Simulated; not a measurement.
# Ag4Y2, a composed functional: a self-consistent calculation at fixed positions

Program: an electronic-structure code (development build), plane waves with its own PAW datasets. The cell is a known structure type with other elements put in, at an estimated volume. It was generated, and needn't be a real material.

## Input

Lengths are in Å, energies in eV and positions fractional. Keys for the starting density, mixing and convergence are left out.

```yaml
crystal:
  lattice:
    - [0.0, 4.147195, 4.147195]
    - [4.147195, 0.0, 4.147195]
    - [4.147195, 4.147195, 0.0]
  atoms:
    - { symbol: Ag, position: [0.625, 0.625, 0.625] }
    - { symbol: Ag, position: [0.125, 0.625, 0.625] }
    - { symbol: Ag, position: [0.625, 0.625, 0.125] }
    - { symbol: Ag, position: [0.625, 0.125, 0.625] }
    - { symbol: "Y", position: [0.0, 0.0, 0.0] }
    - { symbol: "Y", position: [0.25, 0.25, 0.25] }
kpoints:
  mp_grid: { grid: [4, 4, 4], shift: [0.0, 0.0, 0.0] }
magnetization:
  spin_polarized: false
scf:
  occupations: { method: fermi_dirac }
  lower_state_search: "off"
hamiltonian:
  pseudopotentials: { kind: paw }
  xc:
    exchange: { pbe: { weight: 1.0, kappa: 1.233, mu: 0.1256 } }
    correlation: { pbe: { weight: 1.0, beta: 0.0825 } }
basis:
  ecutwfc: 420
```

## Result

- Free energy: -37620.6400 eV per cell, -6270.1067 eV per atom (its zero depends on the PAW datasets)
- Energy extrapolated to zero smearing: -37620.5594 eV per cell
- Valence electrons: 98
- k-points at the start of the run: 8
- Spin: not polarised

Electrons near each atom are the smooth valence density's integral over a sphere (radii in Å: Ag 1.40, Y 1.40). The spheres may overlap, only waves up to 11 Å⁻¹ are summed, and the values aren't ionic charges.

| Atom | Electrons |
|---|---|
| Ag 1 | 18.00 |
| Ag 2 | 18.00 |
| Ag 3 | 18.00 |
| Ag 4 | 18.00 |
| Y 5 | 8.67 |
| Y 6 | 8.67 |

Long-wave Fourier components of the smooth valence density, as the integral over the cell of the density times exp(-iG·r), in electrons:

| h k l | d, Å | Re | Im |
|---|---|---|---|
| 0 0 1 | 4.789 | -14.9 | 14.9 |
| 0 1 0 | 4.789 | -14.9 | 14.9 |
| 1 0 0 | 4.789 | -14.9 | 14.9 |
| 1 1 1 | 4.789 | -14.9 | -14.9 |
| 0 1 -1 | 2.933 | 9.99 | 0.00 |
| 1 0 -1 | 2.933 | 9.99 | 0.00 |
| 1 1 2 | 2.933 | 9.99 | 0.00 |
| 1 2 1 | 2.933 | 9.99 | 0.00 |
| 1 -1 0 | 2.933 | 9.99 | 0.00 |
| 2 1 1 | 2.933 | 9.99 | 0.00 |
| 1 1 -1 | 2.501 | 19.4 | -19.4 |
| 1 2 0 | 2.501 | 19.4 | 19.4 |
| 2 1 0 | 2.501 | 19.4 | 19.4 |
| 2 2 1 | 2.501 | 19.4 | -19.4 |

This state isn't known to be the ground state.
